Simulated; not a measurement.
# O8Fe4V2, revPBE: a self-consistent calculation at fixed positions

Program: an electronic-structure code (development build), plane waves with its own PAW datasets. The cell is a known structure type with other elements put in, at an estimated volume. It was generated, and needn't be a real material.

## Input

Lengths are in Å, energies in eV and positions fractional. Keys for the starting density, mixing and convergence are left out.

```yaml
crystal:
  lattice:
    - [0.0, 4.25465298, 4.25465298]
    - [4.25465298, 0.0, 4.25465298]
    - [4.25465298, 4.25465298, 0.0]
  atoms:
    - { symbol: O, position: [0.2639, 0.2639, 0.2639] }
    - { symbol: O, position: [0.2917, 0.7361, 0.7361] }
    - { symbol: O, position: [0.2639, 0.2639, 0.7083] }
    - { symbol: O, position: [0.7361, 0.2917, 0.7361] }
    - { symbol: O, position: [0.7083, 0.2639, 0.2639] }
    - { symbol: O, position: [0.7361, 0.7361, 0.7361] }
    - { symbol: O, position: [0.2639, 0.7083, 0.2639] }
    - { symbol: O, position: [0.7361, 0.7361, 0.2917] }
    - { symbol: Fe, position: [0.5, 0.5, 0.5] }
    - { symbol: Fe, position: [0.0, 0.5, 0.5] }
    - { symbol: Fe, position: [0.5, 0.5, 0.0] }
    - { symbol: Fe, position: [0.5, 0.0, 0.5] }
    - { symbol: V, position: [0.125, 0.125, 0.125] }
    - { symbol: V, position: [0.875, 0.875, 0.875] }
kpoints:
  mp_grid: { grid: [4, 4, 4], shift: [0.0, 0.0, 0.0] }
magnetization:
  spin_polarized: false
scf:
  occupations: { method: cold, width: 0.0274 }
  lower_state_search: "off"
hamiltonian:
  pseudopotentials: { kind: paw }
  xc: revpbe
basis:
  ecutwfc: 420
```

## Result

- Free energy: -28312.5840 eV per cell, -2022.3274 eV per atom (its zero depends on the PAW datasets)
- Energy extrapolated to zero smearing: -28312.5843 eV per cell
- Valence electrons: 138
- k-points at the start of the run: 8
- Spin: not polarised

Electrons near each atom are the smooth valence density's integral over a sphere (radii in Å: O 0.95, Fe 1.40, V 1.40). The spheres may overlap, only waves up to 11 Å⁻¹ are summed, and the values aren't ionic charges.

| Atom | Electrons |
|---|---|
| O 1 | 5.66 |
| O 2 | 5.66 |
| O 3 | 5.66 |
| O 4 | 5.66 |
| O 5 | 5.66 |
| O 6 | 5.66 |
| O 7 | 5.66 |
| O 8 | 5.66 |
| Fe 9 | 16.16 |
| Fe 10 | 16.16 |
| Fe 11 | 16.16 |
| Fe 12 | 16.16 |
| V 13 | 12.14 |
| V 14 | 12.14 |

Long-wave Fourier components of the smooth valence density, as its integral over the cell times exp(-iG·r), in electrons:

| h k l | d, Å | Re | Im |
|---|---|---|---|
| 0 0 1 | 4.913 | -18.4 | 0.00 |
| 0 1 0 | 4.913 | -18.4 | 0.00 |
| 1 0 0 | 4.913 | -18.4 | 0.00 |
| 1 1 1 | 4.913 | 18.4 | 0.00 |
| 1 2 1 | 3.009 | -17.6 | 0.00 |
| 2 1 1 | 3.009 | -17.6 | 0.00 |
| 0 1 -1 | 3.009 | 17.6 | 0.00 |
| 1 0 -1 | 3.009 | 17.6 | 0.00 |
| 1 1 2 | 3.009 | -17.6 | 0.00 |
| 1 -1 0 | 3.009 | 17.6 | 0.00 |
| 0 1 2 | 2.566 | -29.8 | 0.00 |
| 0 2 1 | 2.566 | -29.8 | 0.00 |
| 1 0 2 | 2.566 | -29.8 | 0.00 |
| 1 1 -1 | 2.566 | 29.8 | 0.00 |

This state isn't known to be the ground state.
